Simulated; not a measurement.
# I2Li2O4H8, a composed functional: a self-consistent calculation at fixed positions

Program: an electronic-structure code (development build), plane waves with its own PAW datasets. The cell is disordered. It was generated, and needn't be a real material.

## Input

Lengths are in Å, energies in eV and positions fractional. Keys for the starting density, mixing and convergence are left out.

```yaml
crystal:
  lattice:
    - [5.981279, 0.118756, 0.283082]
    - [-0.012216, 6.818567, -0.151349]
    - [0.229083, -0.023471, 5.826948]
  atoms:
    - { symbol: I, position: [0.584297, 0.345222, 0.285741] }
    - { symbol: I, position: [0.001993, 0.637708, 0.928255] }
    - { symbol: Li, position: [0.756432, 0.803694, 0.459579] }
    - { symbol: Li, position: [0.91109, 0.151157, 0.822116] }
    - { symbol: O, position: [0.47718, 0.601437, 0.782312] }
    - { symbol: O, position: [0.318568, 0.958806, 0.898036] }
    - { symbol: O, position: [0.118375, 0.272127, 0.215401] }
    - { symbol: O, position: [0.246984, 0.98758, 0.505245] }
    - { symbol: H, position: [0.161105, 0.762256, 0.30707] }
    - { symbol: H, position: [0.971979, 0.463455, 0.449874] }
    - { symbol: H, position: [0.398201, 0.880188, 0.209012] }
    - { symbol: H, position: [0.198404, 0.316874, 0.538393] }
    - { symbol: H, position: [0.020148, 0.993806, 0.188814] }
    - { symbol: H, position: [0.641176, 0.874194, 0.879942] }
    - { symbol: H, position: [0.588432, 0.709215, 0.09196] }
    - { symbol: H, position: [0.371596, 0.663123, 0.448018] }
kpoints:
  mp_grid: { grid: [3, 3, 3], shift: [0.0, 0.0, 0.0] }
magnetization:
  spin_polarized: false
scf:
  occupations: { method: fermi_dirac }
  lower_state_search: "off"
hamiltonian:
  pseudopotentials: { kind: paw }
  xc: { exchange: slater, correlation: pbe }
basis:
  ecutwfc: 420
```

## Result

- Free energy: -17272.1189 eV per cell, -1079.5074 eV per atom (its zero depends on the PAW datasets)
- Energy extrapolated to zero smearing: -17271.9464 eV per cell
- Valence electrons: 72
- k-points at the start of the run: 14
- Spin: not polarised

Electrons near each atom are the smooth valence density's integral over a sphere (radii in Å: I 1.40, Li 1.40, O 0.95, H 0.66). The spheres may overlap, only waves up to 11 Å⁻¹ are summed, and the values aren't ionic charges.

| Atom | Electrons |
|---|---|
| I 1 | 14.83 |
| I 2 | 14.79 |
| Li 3 | 2.27 |
| Li 4 | 2.21 |
| O 5 | 5.17 |
| O 6 | 5.14 |
| O 7 | 5.17 |
| O 8 | 5.16 |
| H 9 | 0.39 |
| H 10 | 0.37 |
| H 11 | 0.37 |
| H 12 | 0.34 |
| H 13 | 0.35 |
| H 14 | 0.37 |
| H 15 | 0.39 |
| H 16 | 0.36 |

Long-wave Fourier components of the smooth valence density, as its integral over the cell times exp(-iG·r), in electrons:

| h k l | d, Å | Re | Im |
|---|---|---|---|
| 0 1 0 | 6.817 | -9.91 | 1.68 |
| 1 0 0 | 5.966 | 0.15 | -6.05 |
| 0 0 1 | 5.807 | 8.95 | -5.23 |
| 1 1 0 | 4.533 | 3.30 | -2.19 |
| 0 1 -1 | 4.483 | 13.9 | 6.14 |
| 1 -1 0 | 4.447 | -2.73 | -19.5 |
| 0 1 1 | 4.361 | -26.4 | 13.3 |
| 1 0 1 | 4.355 | 16.5 | 6.53 |
| 1 0 -1 | 3.992 | 5.99 | -7.71 |
| 1 -1 1 | 3.681 | -15.2 | -6.53 |
| 1 1 1 | 3.659 | -4.54 | -0.11 |
| 1 1 -1 | 3.494 | -10.6 | 10.5 |
| 0 2 0 | 3.408 | -3.01 | -0.23 |
| 1 -1 -1 | 3.397 | -2.09 | 3.18 |

This state isn't known to be the ground state.
